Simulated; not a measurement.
# Tl4Ca2O8, a composed functional: a self-consistent calculation at fixed positions

Program: an electronic-structure code (development build), plane waves with its own PAW datasets. The cell matches entry 1000379 of the Crystallography Open Database, at 1.029 times its volume per atom.

## Input

Lengths are in Å, energies in eV and positions fractional. Keys for the starting density, mixing and convergence are left out.

```yaml
crystal:
  lattice:
    - [3.357204, 0.0, 0.0]
    - [1.678602, -5.56354, 0.0]
    - [0.0, 0.0, -10.578904]
  atoms:
    - { symbol: Tl, position: [0.3652, 0.2696, 0.9275] }
    - { symbol: Tl, position: [0.6348, 0.7304, 0.4275] }
    - { symbol: Tl, position: [0.6348, 0.7304, 0.0725] }
    - { symbol: Tl, position: [0.3652, 0.2696, 0.5725] }
    - { symbol: Ca, position: [0.1076, 0.7848, 0.75] }
    - { symbol: Ca, position: [0.8924, 0.2152, 0.25] }
    - { symbol: O, position: [0.287, 0.426, 0.372] }
    - { symbol: O, position: [0.713, 0.574, 0.872] }
    - { symbol: O, position: [0.713, 0.574, 0.628] }
    - { symbol: O, position: [0.287, 0.426, 0.128] }
    - { symbol: O, position: [0.0, 0.0, 0.0] }
    - { symbol: O, position: [0.0, 0.0, 0.5] }
    - { symbol: O, position: [0.461, 0.078, 0.75] }
    - { symbol: O, position: [0.539, 0.922, 0.25] }
kpoints:
  mp_grid: { grid: [6, 3, 2], shift: [0.5, 0.0, 0.5] }
magnetization:
  spin_polarized: false
scf:
  occupations: { method: methfessel_paxton, width: 0.1789 }
  lower_state_search: "off"
hamiltonian:
  pseudopotentials: { kind: paw }
  xc: { exchange: r2scan, correlation: pbesol }
basis:
  ecutwfc: 500
```

## Result

- Free energy: -54102.0365 eV per cell, -3864.4312 eV per atom (its zero depends on the PAW datasets)
- Energy extrapolated to zero smearing: -54102.0365 eV per cell
- Valence electrons: 120
- k-points at the start of the run: 9
- Spin: not polarised

Electrons near each atom are the smooth valence density's integral over a sphere (radii in Å: Tl 1.40, Ca 1.40, O 0.95). The spheres may overlap, only waves up to 11 Å⁻¹ are summed, and the values aren't ionic charges.

| Atom | Electrons |
|---|---|
| Tl 1 | 11.19 |
| Tl 2 | 11.19 |
| Tl 3 | 11.19 |
| Tl 4 | 11.19 |
| Ca 5 | 8.54 |
| Ca 6 | 8.54 |
| O 7 | 5.60 |
| O 8 | 5.60 |
| O 9 | 5.60 |
| O 10 | 5.60 |
| O 11 | 5.61 |
| O 12 | 5.61 |
| O 13 | 5.69 |
| O 14 | 5.69 |

Long-wave Fourier components of the smooth valence density, as its integral over the cell times exp(-iG·r), in electrons:

| h k l | d, Å | Re | Im |
|---|---|---|---|
| 0 1 0 | 5.564 | -0.54 | 0.00 |
| 0 0 2 | 5.290 | 8.31 | 0.00 |
| 0 1 1 | 4.924 | 0.30 | 0.00 |
| 0 1 -1 | 4.924 | -0.30 | 0.00 |
| 0 1 2 | 3.833 | -3.66 | 0.00 |
| 0 1 -2 | 3.833 | -3.66 | 0.00 |
| 1 0 0 | 3.214 | -14.2 | 0.00 |
| 1 1 0 | 3.214 | -14.2 | 0.00 |
| 1 0 1 | 3.075 | 5.78 | 0.00 |
| 1 0 -1 | 3.075 | -5.78 | 0.00 |
| 1 1 1 | 3.075 | -5.78 | 0.00 |
| 1 1 -1 | 3.075 | 5.78 | 0.00 |
| 0 1 3 | 2.978 | 27.9 | 0.00 |
| 0 1 -3 | 2.978 | -27.9 | 0.00 |

This state isn't known to be the ground state.
